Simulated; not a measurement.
# O2H2Na2, PBE: a self-consistent calculation at fixed positions

Program: an electronic-structure code (development build), plane waves with its own PAW datasets. The cell is strained, with displaced atoms. It was generated, and needn't be a real material.

## Input

Lengths are in Å, energies in eV and positions fractional. Keys for the starting density, mixing and convergence are left out.

```yaml
crystal:
  lattice:
    - [3.286262, 0.018676, 0.089598]
    - [0.019234, 3.478914, -0.03863]
    - [1.406225, -0.056985, 5.891084]
  atoms:
    - { symbol: O, position: [0.156276, 0.250789, 0.238171] }
    - { symbol: O, position: [0.850413, 0.753529, 0.761818] }
    - { symbol: H, position: [0.072395, 0.244437, 0.386817] }
    - { symbol: H, position: [0.929038, 0.752418, 0.607135] }
    - { symbol: Na, position: [0.316699, 0.257913, 0.818914] }
    - { symbol: Na, position: [0.674741, 0.748993, 0.181597] }
kpoints:
  mp_grid: { grid: [6, 5, 3], shift: [0.5, 0.5, 0.5] }
magnetization:
  spin_polarized: false
scf:
  occupations: { method: fermi_dirac, width: 0.0243 }
  lower_state_search: "off"
hamiltonian:
  pseudopotentials: { kind: paw }
  xc: pbe
basis:
  ecutwfc: 420
```

## Result

- Free energy: -4141.9512 eV per cell, -690.3252 eV per atom (its zero depends on the PAW datasets)
- Energy extrapolated to zero smearing: -4141.9512 eV per cell
- Valence electrons: 32
- k-points at the start of the run: 45
- Spin: not polarised

Electrons near each atom are the smooth valence density's integral over a sphere (radii in Å: O 0.95, H 0.66, Na 1.40). The spheres may overlap, only waves up to 11 Å⁻¹ are summed, and the values aren't ionic charges.

| Atom | Electrons |
|---|---|
| O 1 | 5.92 |
| O 2 | 5.88 |
| H 3 | 1.36 |
| H 4 | 1.25 |
| Na 5 | 8.37 |
| Na 6 | 8.37 |

Long-wave Fourier components of the smooth valence density, as its integral over the cell times exp(-iG·r), in electrons:

| h k l | d, Å | Re | Im |
|---|---|---|---|
| 0 0 1 | 5.849 | 6.43 | -0.03 |
| 0 1 0 | 3.478 | -0.28 | 0.00 |
| 1 0 0 | 3.175 | 0.57 | -0.29 |
| 1 0 1 | 3.154 | 0.28 | 0.36 |
| 0 1 -1 | 3.019 | -2.37 | 0.11 |
| 0 1 1 | 2.960 | 2.09 | -0.17 |
| 0 0 2 | 2.925 | -17.7 | 0.03 |
| 1 0 -1 | 2.530 | -5.81 | -0.48 |
| 1 0 2 | 2.497 | 6.94 | 0.42 |
| 1 1 0 | 2.364 | -17.0 | 0.14 |
| 1 1 1 | 2.341 | -14.2 | 0.13 |
| 1 -1 1 | 2.332 | 13.6 | 0.37 |
| 1 -1 0 | 2.326 | 17.1 | 0.48 |
| 0 1 -2 | 2.264 | -8.44 | 0.18 |

This state isn't known to be the ground state.
